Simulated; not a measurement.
# Bi4Mg4Se4, PBE: a self-consistent calculation at fixed positions

Program: an electronic-structure code (development build), plane waves with its own PAW datasets. The cell is a known structure type with other elements put in, then strained and with its atoms displaced. It was generated, and needn't be a real material.

## Input

Lengths are in Å, energies in eV and positions fractional. Keys for the starting density, mixing and convergence are left out.

```yaml
crystal:
  lattice:
    - [7.918349, 0.002778, -0.005867]
    - [0.001348, 3.842612, -0.000698]
    - [-0.007133, -0.001749, 9.621184]
  atoms:
    - { symbol: Bi, position: [0.884332, 0.215833, 0.394398] }
    - { symbol: Bi, position: [0.619248, 0.782569, 0.842822] }
    - { symbol: Bi, position: [0.377235, 0.27152, 0.117758] }
    - { symbol: Bi, position: [0.175641, 0.80411, 0.631601] }
    - { symbol: Mg, position: [0.000615, 0.680363, 0.188201] }
    - { symbol: Mg, position: [0.464842, 0.249792, 0.679235] }
    - { symbol: Mg, position: [0.49958, 0.747321, 0.297212] }
    - { symbol: Mg, position: [0.005503, 0.339542, 0.785511] }
    - { symbol: Se, position: [0.207687, 0.212473, 0.474843] }
    - { symbol: Se, position: [0.348107, 0.743166, 0.929644] }
    - { symbol: Se, position: [0.626656, 0.264345, 0.062972] }
    - { symbol: Se, position: [0.796636, 0.69943, 0.556676] }
kpoints:
  mp_grid: { grid: [3, 5, 2], shift: [0.5, 0.0, 0.0] }
magnetization:
  spin_polarized: false
scf:
  occupations: { method: fermi_dirac }
  lower_state_search: "off"
hamiltonian:
  pseudopotentials: { kind: paw }
  xc: pbe
basis:
  ecutwfc: 420
```

## Result

- Free energy: -79145.7678 eV per cell, -6595.4806 eV per atom (its zero depends on the PAW datasets)
- Energy extrapolated to zero smearing: -79145.6802 eV per cell
- Valence electrons: 164
- k-points at the start of the run: 16
- Spin: not polarised

Electrons near each atom are the smooth valence density's integral over a sphere (radii in Å: Bi 1.40, Mg 1.40, Se 1.40). The spheres may overlap, only waves up to 11 Å⁻¹ are summed, and the values aren't ionic charges.

| Atom | Electrons |
|---|---|
| Bi 1 | 13.06 |
| Bi 2 | 13.16 |
| Bi 3 | 13.60 |
| Bi 4 | 13.35 |
| Mg 5 | 8.80 |
| Mg 6 | 9.00 |
| Mg 7 | 8.88 |
| Mg 8 | 8.88 |
| Se 9 | 15.52 |
| Se 10 | 15.46 |
| Se 11 | 15.79 |
| Se 12 | 15.15 |

Long-wave Fourier components of the smooth valence density, as its integral over the cell times exp(-iG·r), in electrons:

| h k l | d, Å | Re | Im |
|---|---|---|---|
| 0 0 1 | 9.621 | -5.06 | 7.48 |
| 1 0 0 | 7.918 | -14.1 | -7.32 |
| 1 0 -1 | 6.118 | -40.1 | 0.67 |
| 1 0 1 | 6.109 | -31.3 | -1.22 |
| 0 0 2 | 4.811 | 13.6 | -9.07 |
| 1 0 -2 | 4.114 | 1.77 | -4.20 |
| 1 0 2 | 4.109 | -6.83 | -0.17 |
| 2 0 0 | 3.959 | 1.02 | 4.54 |
| 0 1 0 | 3.843 | -4.10 | -0.21 |
| 2 0 -1 | 3.663 | 8.35 | 5.51 |
| 2 0 1 | 3.659 | 29.3 | -11.7 |
| 0 1 -1 | 3.569 | 8.63 | 1.13 |
| 0 1 1 | 3.568 | -21.2 | 3.37 |
| 1 1 0 | 3.458 | -8.39 | -6.64 |

This state isn't known to be the ground state.
